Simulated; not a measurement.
# O2Na4HgS, r2SCAN: a self-consistent calculation at fixed positions

Program: an electronic-structure code (development build), plane waves with its own PAW datasets. The cell is a crystal's, with a point defect. It was generated, and needn't be a real material.

## Input

Lengths are in Å, energies in eV and positions fractional. Keys for the starting density, mixing and convergence are left out.

```yaml
crystal:
  lattice:
    - [4.608187, -0.035981, -0.04414]
    - [-0.035981, 4.516741, -0.093502]
    - [-0.079471, -0.168342, 8.105065]
  atoms:
    - { symbol: O, position: [0.981846, 0.989998, 0.20152] }
    - { symbol: O, position: [0.003417, 0.00485, 0.781831] }
    - { symbol: Na, position: [0.516801, 0.020764, 0.265547] }
    - { symbol: Na, position: [0.995306, 0.509702, 0.256328] }
    - { symbol: Na, position: [0.008463, 0.49823, 0.755391] }
    - { symbol: Hg, position: [0.004705, 0.989566, 0.997879] }
    - { symbol: Na, position: [0.991483, 0.976145, 0.507114] }
    - { symbol: S, position: [0.505529, 0.499072, 0.4969] }
kpoints:
  mp_grid: { grid: [4, 4, 3], shift: [0.0, 0.0, 0.5] }
magnetization:
  spin_polarized: false
scf:
  occupations: { method: fermi_dirac, width: 0.0157 }
  lower_state_search: "off"
hamiltonian:
  pseudopotentials: { kind: paw }
  xc: r2scan
basis:
  ecutwfc: 500
```

## Result

- Free energy: -21825.6560 eV per cell, -2728.2070 eV per atom (its zero depends on the PAW datasets)
- Energy extrapolated to zero smearing: -21825.6560 eV per cell
- Valence electrons: 74
- k-points at the start of the run: 26
- Spin: not polarised

Electrons near each atom are the smooth valence density's integral over a sphere (radii in Å: O 0.95, Na 1.40, Hg 1.40, S 1.32). The spheres may overlap, only waves up to 11 Å⁻¹ are summed, and the values aren't ionic charges.

| Atom | Electrons |
|---|---|
| O 1 | 6.04 |
| O 2 | 5.85 |
| Na 3 | 8.39 |
| Na 4 | 8.39 |
| Na 5 | 8.37 |
| Hg 6 | 20.12 |
| Na 7 | 8.30 |
| S 8 | 5.23 |

Long-wave Fourier components of the smooth valence density, as its integral over the cell times exp(-iG·r), in electrons:

| h k l | d, Å | Re | Im |
|---|---|---|---|
| 0 0 1 | 8.099 | 6.34 | -7.61 |
| 1 0 0 | 4.607 | 37.7 | 1.22 |
| 0 1 0 | 4.513 | 22.4 | 1.72 |
| 0 0 2 | 4.049 | -4.96 | 1.57 |
| 1 0 -1 | 4.039 | 13.1 | -8.98 |
| 0 1 -1 | 4.014 | 13.8 | 6.48 |
| 1 0 1 | 3.971 | 17.0 | 7.08 |
| 0 1 1 | 3.874 | 13.4 | -6.30 |
| 1 -1 0 | 3.251 | 12.0 | -2.13 |
| 1 1 0 | 3.198 | 11.8 | 4.46 |
| 0 1 -2 | 3.079 | 14.8 | 3.24 |
| 1 0 -2 | 3.072 | 1.39 | 0.79 |
| 1 -1 1 | 3.034 | 5.12 | 6.78 |
| 1 1 -1 | 3.019 | 3.76 | -7.75 |

This state isn't known to be the ground state.
